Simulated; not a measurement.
# O7Mg2P2, PBE: a self-consistent calculation at fixed positions

Program: an electronic-structure code (development build), plane waves with its own PAW datasets. The cell is strained, with displaced atoms. It was generated, and needn't be a real material.

## Input

Lengths are in Å, energies in eV and positions fractional. Keys for the starting density, mixing and convergence are left out.

```yaml
crystal:
  lattice:
    - [3.370638, 4.236314, 0.056064]
    - [3.340282, -4.21252, -0.045952]
    - [1.127712, -0.049875, -4.465185]
  atoms:
    - { symbol: O, position: [0.007833, 0.966524, 0.030588] }
    - { symbol: O, position: [0.386964, 0.06926, 0.304366] }
    - { symbol: O, position: [0.90926, 0.600684, 0.682395] }
    - { symbol: O, position: [0.576382, 0.90063, 0.719312] }
    - { symbol: O, position: [0.111903, 0.397635, 0.276551] }
    - { symbol: Mg, position: [0.339724, 0.674321, 0.51335] }
    - { symbol: Mg, position: [0.671102, 0.292836, 0.515771] }
    - { symbol: P, position: [0.187983, 0.220718, 0.111673] }
    - { symbol: P, position: [0.804179, 0.752789, 0.878145] }
    - { symbol: O, position: [0.440209, 0.409768, 0.786217] }
    - { symbol: O, position: [0.623747, 0.603941, 0.1997] }
kpoints:
  mp_grid: { grid: [4, 4, 4], shift: [0.5, 0.5, 0.0] }
magnetization:
  spin_polarized: false
scf:
  occupations: { method: fermi_dirac }
  lower_state_search: "off"
hamiltonian:
  pseudopotentials: { kind: paw }
  xc: pbe
basis:
  ecutwfc: 420
```

## Result

- Free energy: -9336.2706 eV per cell, -848.7519 eV per atom (its zero depends on the PAW datasets)
- Energy extrapolated to zero smearing: -9336.2706 eV per cell
- Valence electrons: 72
- k-points at the start of the run: 32
- Spin: not polarised

Electrons near each atom are the smooth valence density's integral over a sphere (radii in Å: O 0.95, Mg 1.40, P 1.39). The spheres may overlap, only waves up to 11 Å⁻¹ are summed, and the values aren't ionic charges.

| Atom | Electrons |
|---|---|
| O 1 | 5.89 |
| O 2 | 5.73 |
| O 3 | 5.96 |
| O 4 | 5.71 |
| O 5 | 6.01 |
| Mg 6 | 9.54 |
| Mg 7 | 9.49 |
| P 8 | 8.11 |
| P 9 | 8.02 |
| O 10 | 5.75 |
| O 11 | 5.85 |

Long-wave Fourier components of the smooth valence density, as its integral over the cell times exp(-iG·r), in electrons:

| h k l | d, Å | Re | Im |
|---|---|---|---|
| 1 0 0 | 5.188 | -10.5 | 0.25 |
| 0 1 0 | 5.124 | -8.52 | 1.83 |
| 0 0 1 | 4.466 | -9.98 | 0.49 |
| 1 -1 0 | 4.223 | 3.08 | -1.89 |
| 0 1 1 | 3.775 | 0.84 | -0.77 |
| 1 0 1 | 3.732 | 2.52 | -3.39 |
| 1 1 0 | 3.254 | 0.46 | -0.83 |
| 1 0 -1 | 3.119 | 17.8 | 3.53 |
| 1 -1 -1 | 3.106 | 18.7 | 1.13 |
| 0 1 -1 | 3.068 | 13.9 | 3.00 |
| 1 -1 1 | 3.032 | 20.1 | -3.45 |
| 1 1 1 | 3.001 | -15.0 | 1.62 |
| 2 -1 0 | 2.596 | 13.0 | -1.64 |
| 2 0 0 | 2.594 | 4.25 | -1.00 |

This state isn't known to be the ground state.
